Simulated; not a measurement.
# Sb2I6, r2SCAN: a self-consistent calculation at fixed positions

Program: an electronic-structure code (development build), plane waves with its own PAW datasets. The cell matches entry 8104286 of the Crystallography Open Database, at 0.992 times its volume per atom.

## Input

Lengths are in Å, energies in eV and positions fractional. Keys for the starting density, mixing and convergence are left out.

```yaml
crystal:
  lattice:
    - [3.730056, 6.460646, 0.0]
    - [-3.730056, 6.460646, 0.0]
    - [0.0, -4.307097, 6.948146]
  atoms:
    - { symbol: Sb, position: [0.182, 0.182, 0.546] }
    - { symbol: Sb, position: [0.818, 0.818, 0.454] }
    - { symbol: I, position: [0.422, 0.0785, 0.2415] }
    - { symbol: I, position: [0.741, 0.422, 0.2415] }
    - { symbol: I, position: [0.0785, 0.741, 0.2415] }
    - { symbol: I, position: [0.578, 0.9215, 0.7585] }
    - { symbol: I, position: [0.259, 0.578, 0.7585] }
    - { symbol: I, position: [0.9215, 0.259, 0.7585] }
kpoints:
  mp_grid: { grid: [3, 3, 3], shift: [0.0, 0.0, 0.5] }
magnetization:
  spin_polarized: false
scf:
  occupations: { method: fermi_dirac }
  lower_state_search: "off"
hamiltonian:
  pseudopotentials: { kind: paw }
  xc: r2scan
basis:
  ecutwfc: 500
```

## Result

- Free energy: -58169.3703 eV per cell, -7271.1713 eV per atom (its zero depends on the PAW datasets)
- Energy extrapolated to zero smearing: -58169.3703 eV per cell
- Valence electrons: 132
- k-points at the start of the run: 6
- Spin: not polarised

Electrons near each atom are the smooth valence density's integral over a sphere (radii in Å: Sb 1.40, I 1.40). The spheres may overlap, only waves up to 11 Å⁻¹ are summed, and the values aren't ionic charges.

| Atom | Electrons |
|---|---|
| Sb 1 | 12.84 |
| Sb 2 | 12.84 |
| I 3 | 15.05 |
| I 4 | 15.05 |
| I 5 | 15.05 |
| I 6 | 15.05 |
| I 7 | 15.05 |
| I 8 | 15.05 |

Long-wave Fourier components of the smooth valence density, as its integral over the cell times exp(-iG·r), in electrons:

| h k l | d, Å | Re | Im |
|---|---|---|---|
| 0 0 1 | 6.948 | -20.3 | 0.00 |
| 1 0 0 | 6.171 | 8.78 | 0.00 |
| 1 1 -1 | 6.171 | 8.78 | 0.00 |
| 0 1 0 | 6.171 | 8.78 | 0.00 |
| 1 0 -1 | 5.491 | -17.6 | 0.00 |
| 0 1 -1 | 5.491 | -17.6 | 0.00 |
| 1 1 0 | 5.491 | -17.6 | 0.00 |
| 0 1 1 | 4.056 | -1.61 | 0.00 |
| 1 0 1 | 4.056 | -1.61 | 0.00 |
| 1 1 -2 | 4.056 | -1.61 | 0.00 |
| 1 -1 0 | 3.730 | -15.1 | 0.00 |
| 2 1 -1 | 3.730 | -15.1 | 0.00 |
| 1 2 -1 | 3.730 | -15.1 | 0.00 |
| 0 1 -2 | 3.503 | 17.6 | 0.00 |

This state isn't known to be the ground state.
